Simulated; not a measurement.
# Nd2O12C6H6, a composed functional: a self-consistent calculation at fixed positions

Program: an electronic-structure code (development build), plane waves with its own PAW datasets. The cell is disordered. It was generated, and needn't be a real material.

## Input

Lengths are in Å, energies in eV and positions fractional. Keys for the starting density, mixing and convergence are left out.

```yaml
crystal:
  lattice:
    - [6.947983, -0.203176, -0.988368]
    - [-0.151049, 6.852562, 0.814376]
    - [-0.748901, 1.141052, 6.289448]
  atoms:
    - { symbol: Nd, position: [0.663534, 0.5439, 0.113282], spin: 3.0 }
    - { symbol: Nd, position: [0.918302, 0.200398, 0.882402], spin: 3.0 }
    - { symbol: O, position: [0.174334, 0.879384, 0.901498] }
    - { symbol: O, position: [0.70963, 0.838378, 0.697383] }
    - { symbol: O, position: [0.500557, 0.605755, 0.456313] }
    - { symbol: O, position: [0.22275, 0.190176, 0.61248] }
    - { symbol: O, position: [0.669444, 0.100297, 0.471673] }
    - { symbol: O, position: [0.367975, 0.79359, 0.177344] }
    - { symbol: O, position: [0.9694, 0.798161, 0.672667] }
    - { symbol: O, position: [0.303925, 0.638681, 0.599247] }
    - { symbol: O, position: [0.312119, 0.369355, 0.821412] }
    - { symbol: O, position: [0.080836, 0.403115, 0.234388] }
    - { symbol: O, position: [0.132868, 0.961478, 0.487242] }
    - { symbol: O, position: [0.077153, 0.603094, 0.959668] }
    - { symbol: C, position: [0.849184, 0.927897, 0.323794] }
    - { symbol: C, position: [0.065199, 0.480478, 0.502037] }
    - { symbol: C, position: [0.493193, 0.315826, 0.639875] }
    - { symbol: C, position: [0.939491, 0.191729, 0.42215] }
    - { symbol: C, position: [0.424903, 0.918792, 0.574482] }
    - { symbol: C, position: [0.352433, 0.294015, 0.31487] }
    - { symbol: H, position: [0.91657, 0.80241, 0.918514] }
    - { symbol: H, position: [0.565605, 0.142486, 0.19213] }
    - { symbol: H, position: [0.44459, 0.984276, 0.292104] }
    - { symbol: H, position: [0.598101, 0.897078, 0.191378] }
    - { symbol: H, position: [0.68406, 0.592145, 0.684536] }
    - { symbol: H, position: [0.653795, 0.806864, 0.435058] }
kpoints:
  mp_grid: { grid: [3, 3, 3], shift: [0.5, 0.5, 0.5] }
magnetization:
  spin_polarized: true
scf:
  occupations: { method: fermi_dirac }
hamiltonian:
  pseudopotentials: { kind: paw }
  xc: { exchange: { slater: 0.12, rpbe: 0.88 }, correlation: lda }
basis:
  ecutwfc: 420
```

## Result

- Free energy: -23209.7174 eV per cell, -892.6814 eV per atom (its zero depends on the PAW datasets)
- Energy extrapolated to zero smearing: -23209.4395 eV per cell
- Valence electrons: 130
- k-points at the start of the run: 14
- Spin: collinear
- Total spin moment of the cell: about 9.3 μB

Electrons near each atom are the smooth valence density's integral over a sphere (radii in Å: Nd 1.40, O 0.95, C 1.06, H 0.66). The spheres may overlap, only waves up to 11 Å⁻¹ are summed, and the values aren't ionic charges. The spin moments are the program's own, from other spheres that don't overlap.

| Atom | Electrons | Spin moment, μB |
|---|---|---|
| Nd 1 | 11.38 | 3.45 |
| Nd 2 | 11.37 | 3.41 |
| O 3 | 5.28 | 0.46 |
| O 4 | 5.41 | -0.03 |
| O 5 | 5.40 | 0.26 |
| O 6 | 5.33 | 0.04 |
| O 7 | 5.40 | -0.05 |
| O 8 | 5.33 | -0.11 |
| O 9 | 5.30 | 0.09 |
| O 10 | 5.28 | 0.79 |
| O 11 | 5.33 | 0.43 |
| O 12 | 5.41 | -0.01 |
| O 13 | 5.33 | -0.01 |
| O 14 | 5.31 | 0.14 |
| C 15 | 3.18 | -0.04 |
| C 16 | 3.02 | 0.01 |
| C 17 | 3.08 | -0.04 |
| C 18 | 3.18 | -0.01 |
| C 19 | 3.04 | -0.15 |
| C 20 | 3.04 | 0.12 |
| H 21 | 0.47 | 0.00 |
| H 22 | 0.53 | -0.01 |
| H 23 | 0.48 | -0.01 |
| H 24 | 0.53 | 0.00 |
| H 25 | 0.50 | 0.01 |
| H 26 | 0.50 | 0.00 |

Long-wave Fourier components of the smooth valence density, as the integral over the cell of the density times exp(-iG·r), in electrons:

| h k l | d, Å | Re | Im |
|---|---|---|---|
| 1 0 0 | 6.783 | 6.49 | -7.13 |
| 0 1 0 | 6.597 | -2.46 | 3.35 |
| 0 0 1 | 5.957 | -12.0 | 8.19 |
| 0 1 1 | 5.230 | -12.2 | 8.63 |
| 1 0 -1 | 5.160 | 3.48 | -4.46 |
| 1 1 0 | 4.752 | 7.52 | -3.48 |
| 1 -1 0 | 4.707 | 7.90 | 11.6 |
| 1 -1 -1 | 4.645 | -8.28 | -13.4 |
| 1 0 1 | 4.007 | 14.5 | 14.1 |
| 0 1 -1 | 3.900 | -12.2 | -6.40 |
| 1 1 1 | 3.773 | -9.39 | -6.15 |
| 1 1 -1 | 3.659 | 13.9 | -9.13 |
| 2 0 0 | 3.392 | -0.37 | -6.04 |
| 2 0 -1 | 3.326 | 4.38 | 5.69 |

This state isn't known to be the ground state. An open f shell has many self-consistent states, and a run often ends in a higher one.
